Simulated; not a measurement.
# C5N2OH6, PBE: a self-consistent calculation at fixed positions

Program: an electronic-structure code (development build), plane waves with its own PAW datasets. The system is an isolated atom, molecule or cluster in a periodic box.

## Input

Lengths are in Å, energies in eV and positions fractional. Keys for the starting density, mixing and convergence are left out.

```yaml
crystal:
  lattice:
    - [13.100188, 0.0, 0.0]
    - [0.0, 13.463008, 0.0]
    - [0.0, 0.0, 12.594135]
  atoms:
    - { symbol: C, position: [0.568060425, 0.605948746, 0.597786099] }
    - { symbol: "N", position: [0.627538164, 0.528966485, 0.600783174] }
    - { symbol: C, position: [0.60529539, 0.443458813, 0.541903537] }
    - { symbol: C, position: [0.518419415, 0.437842151, 0.478239767] }
    - { symbol: C, position: [0.449410267, 0.518996319, 0.482018583] }
    - { symbol: C, position: [0.4717395, 0.603010275, 0.542865894] }
    - { symbol: "N", position: [0.35799513, 0.516106038, 0.4166449] }
    - { symbol: O, position: [0.490903182, 0.34996223, 0.42241006] }
    - { symbol: H, position: [0.586315191, 0.668083298, 0.645184274] }
    - { symbol: H, position: [0.658890583, 0.380462278, 0.539749635] }
    - { symbol: H, position: [0.423989413, 0.66420487, 0.543547496] }
    - { symbol: H, position: [0.341109417, 0.585589656, 0.394427262] }
    - { symbol: H, position: [0.368632996, 0.476401005, 0.354815726] }
    - { symbol: H, position: [0.422718545, 0.331916702, 0.443679088] }
kpoints:
  mp_grid: { grid: [1, 1, 1], shift: [0.0, 0.0, 0.0] }
magnetization:
  spin_polarized: false
scf:
  occupations: { method: gaussian, width: 0.0569 }
  lower_state_search: "off"
hamiltonian:
  pseudopotentials: { kind: paw }
  xc: pbe
basis:
  ecutwfc: 420
```

## Result

- Free energy: -2684.2604 eV per cell, -191.7329 eV per atom (its zero depends on the PAW datasets)
- Energy extrapolated to zero smearing: -2684.2604 eV per cell
- Valence electrons: 42
- k-points at the start of the run: 1
- Spin: not polarised

Electrons near each atom are the smooth valence density's integral over a sphere (radii in Å: C 1.06, N 1.02, O 0.95, H 0.66). The spheres may overlap, only waves up to 11 Å⁻¹ are summed, and the values aren't ionic charges.

| Atom | Electrons |
|---|---|
| C 1 | 4.90 |
| N 2 | 5.44 |
| C 3 | 4.67 |
| C 4 | 4.81 |
| C 5 | 4.75 |
| C 6 | 4.69 |
| N 7 | 5.54 |
| O 8 | 5.95 |
| H 9 | 0.92 |
| H 10 | 0.86 |
| H 11 | 0.94 |
| H 12 | 0.99 |
| H 13 | 1.09 |
| H 14 | 1.06 |

Long-wave Fourier components of the smooth valence density, as its integral over the cell times exp(-iG·r), in electrons:

| h k l | d, Å | Re | Im |
|---|---|---|---|
| 0 1 0 | 13.463 | -34.5 | -0.53 |
| 1 0 0 | 13.100 | -34.5 | 1.05 |
| 0 0 1 | 12.594 | -36.4 | 0.70 |
| 1 1 0 | 9.389 | 28.2 | 0.25 |
| 1 -1 0 | 9.389 | 27.4 | -1.74 |
| 0 1 1 | 9.197 | 24.8 | 0.18 |
| 0 1 -1 | 9.197 | 35.0 | 1.75 |
| 1 0 1 | 9.079 | 23.1 | -1.17 |
| 1 0 -1 | 9.079 | 37.2 | -0.21 |
| 1 1 1 | 7.527 | -13.9 | -0.86 |
| 1 1 -1 | 7.527 | -36.2 | -0.59 |
| 1 -1 1 | 7.527 | -22.1 | 3.29 |
| 1 -1 -1 | 7.527 | -25.1 | 0.23 |
| 0 2 0 | 6.731 | 17.8 | -0.63 |

This state isn't known to be the ground state.
